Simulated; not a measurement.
# SrCd3, r2SCAN: a self-consistent calculation at fixed positions

Program: an electronic-structure code (development build), plane waves with its own PAW datasets. The cell is a known structure type with other elements put in, then strained and with its atoms displaced. It was generated, and needn't be a real material.

## Input

Lengths are in Å, energies in eV and positions fractional. Keys for the starting density, mixing and convergence are left out.

```yaml
crystal:
  lattice:
    - [4.825642, 0.058642, 0.048075]
    - [0.058642, 4.752656, -0.012236]
    - [0.048646, -0.012382, 4.774248]
  atoms:
    - { symbol: Sr, position: [0.968713, 0.00559, 0.005187] }
    - { symbol: Cd, position: [0.480573, 0.508201, 0.018773] }
    - { symbol: Cd, position: [0.042579, 0.492819, 0.499229] }
    - { symbol: Cd, position: [0.523853, 0.030473, 0.504248] }
kpoints:
  mp_grid: { grid: [4, 4, 4], shift: [0.5, 0.5, 0.5] }
magnetization:
  spin_polarized: false
scf:
  occupations: { method: gaussian, width: 0.0364 }
  lower_state_search: "off"
hamiltonian:
  pseudopotentials: { kind: paw }
  xc: r2scan
basis:
  ecutwfc: 500
```

## Result

- Free energy: -28360.2626 eV per cell, -7090.0657 eV per atom (its zero depends on the PAW datasets)
- Energy extrapolated to zero smearing: -28360.2605 eV per cell
- Valence electrons: 70
- k-points at the start of the run: 32
- Spin: not polarised

Electrons near each atom are the smooth valence density's integral over a sphere (radii in Å: Sr 1.40, Cd 1.40). The spheres may overlap, only waves up to 11 Å⁻¹ are summed, and the values aren't ionic charges.

| Atom | Electrons |
|---|---|
| Sr 1 | 8.05 |
| Cd 2 | 18.71 |
| Cd 3 | 18.71 |
| Cd 4 | 18.71 |

Long-wave Fourier components of the smooth valence density, as its integral over the cell times exp(-iG·r), in electrons:

| h k l | d, Å | Re | Im |
|---|---|---|---|
| 1 0 0 | 4.824 | -10.3 | -2.61 |
| 0 0 1 | 4.774 | -10.0 | -1.84 |
| 0 1 0 | 4.752 | -10.2 | -3.33 |
| 1 0 1 | 3.428 | -9.15 | 2.01 |
| 1 1 0 | 3.428 | -8.24 | 9.99 |
| 0 1 -1 | 3.377 | -9.07 | 1.99 |
| 1 0 -1 | 3.359 | -8.57 | -0.16 |
| 0 1 1 | 3.358 | -8.77 | 5.93 |
| 1 -1 0 | 3.344 | -8.93 | 7.52 |
| 1 1 1 | 2.798 | 41.4 | -7.43 |
| 1 1 -1 | 2.771 | 41.0 | -3.62 |
| 1 -1 1 | 2.762 | 41.4 | -2.14 |
| 1 -1 -1 | 2.716 | 40.2 | 1.58 |
| 2 0 0 | 2.412 | 34.6 | -5.07 |

This state isn't known to be the ground state.
